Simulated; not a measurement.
# Nd4Sr2InGe4, a composed functional: a self-consistent calculation at fixed positions

Program: an electronic-structure code (development build), plane waves with its own PAW datasets. The cell is a known structure type with other elements put in, at an estimated volume. It was generated, and needn't be a real material.

## Input

Lengths are in Å, energies in eV and positions fractional. Keys for the starting density, mixing and convergence are left out.

```yaml
crystal:
  lattice:
    - [0.0, 4.56440758, 0.0]
    - [8.43762065, -2.28220379, 0.0]
    - [2.23762125, 0.0, -7.28934946]
  atoms:
    - { symbol: Nd, position: [0.34754, 0.69508, 0.93785] }
    - { symbol: Nd, position: [0.65246, 0.30492, 0.06215] }
    - { symbol: Nd, position: [0.58823, 0.17646, 0.62154] }
    - { symbol: Nd, position: [0.41177, 0.82354, 0.37846] }
    - { symbol: Sr, position: [0.21763, 0.43526, 0.37238] }
    - { symbol: Sr, position: [0.78237, 0.56474, 0.62762] }
    - { symbol: In, position: [0.0, 0.0, 0.0] }
    - { symbol: Ge, position: [0.0659, 0.1318, 0.34579] }
    - { symbol: Ge, position: [0.9341, 0.8682, 0.65421] }
    - { symbol: Ge, position: [0.20913, 0.41826, 0.72435] }
    - { symbol: Ge, position: [0.79087, 0.58174, 0.27565] }
kpoints:
  mp_grid: { grid: [4, 3, 3], shift: [0.0, 0.5, 0.5] }
magnetization:
  spin_polarized: false
scf:
  occupations: { method: fermi_dirac }
  lower_state_search: standard
hamiltonian:
  pseudopotentials: { kind: paw }
  xc: { exchange: r2scan, correlation: pbe }
basis:
  ecutwfc: 500
```

## Result

- Free energy: -59296.8414 eV per cell, -5390.6219 eV per atom (its zero depends on the PAW datasets)
- Energy extrapolated to zero smearing: -59296.1043 eV per cell
- Valence electrons: 145
- k-points at the start of the run: 19
- Spin: not polarised

Electrons near each atom are the smooth valence density's integral over a sphere (radii in Å: Nd 1.40, Sr 1.40, In 1.40, Ge 1.40). The spheres may overlap, only waves up to 11 Å⁻¹ are summed, and the values aren't ionic charges.

| Atom | Electrons |
|---|---|
| Nd 1 | 11.49 |
| Nd 2 | 11.49 |
| Nd 3 | 11.51 |
| Nd 4 | 11.51 |
| Sr 5 | 8.61 |
| Sr 6 | 8.61 |
| In 7 | 11.35 |
| Ge 8 | 13.04 |
| Ge 9 | 13.04 |
| Ge 10 | 13.28 |
| Ge 11 | 13.28 |

Long-wave Fourier components of the smooth valence density, as its integral over the cell times exp(-iG·r), in electrons:

| h k l | d, Å | Re | Im |
|---|---|---|---|
| 0 1 0 | 8.066 | -6.77 | 0.00 |
| 0 0 1 | 7.289 | -14.3 | 0.00 |
| 0 1 1 | 6.427 | -0.71 | 0.00 |
| 0 1 -1 | 4.758 | 2.63 | 0.00 |
| 1 0 0 | 4.392 | 12.9 | 0.00 |
| 1 -1 0 | 4.392 | 12.9 | 0.00 |
| 0 2 1 | 4.071 | -19.5 | 0.00 |
| 0 2 0 | 4.033 | 3.45 | 0.00 |
| 1 0 1 | 3.902 | 1.00 | 0.00 |
| 1 -1 -1 | 3.902 | 0.99 | 0.00 |
| 0 1 2 | 3.761 | 9.21 | 0.00 |
| 0 0 2 | 3.645 | -7.86 | 0.00 |
| 1 0 -1 | 3.636 | -8.28 | 0.00 |
| 1 -1 1 | 3.636 | -8.27 | 0.00 |

This state isn't known to be the ground state.
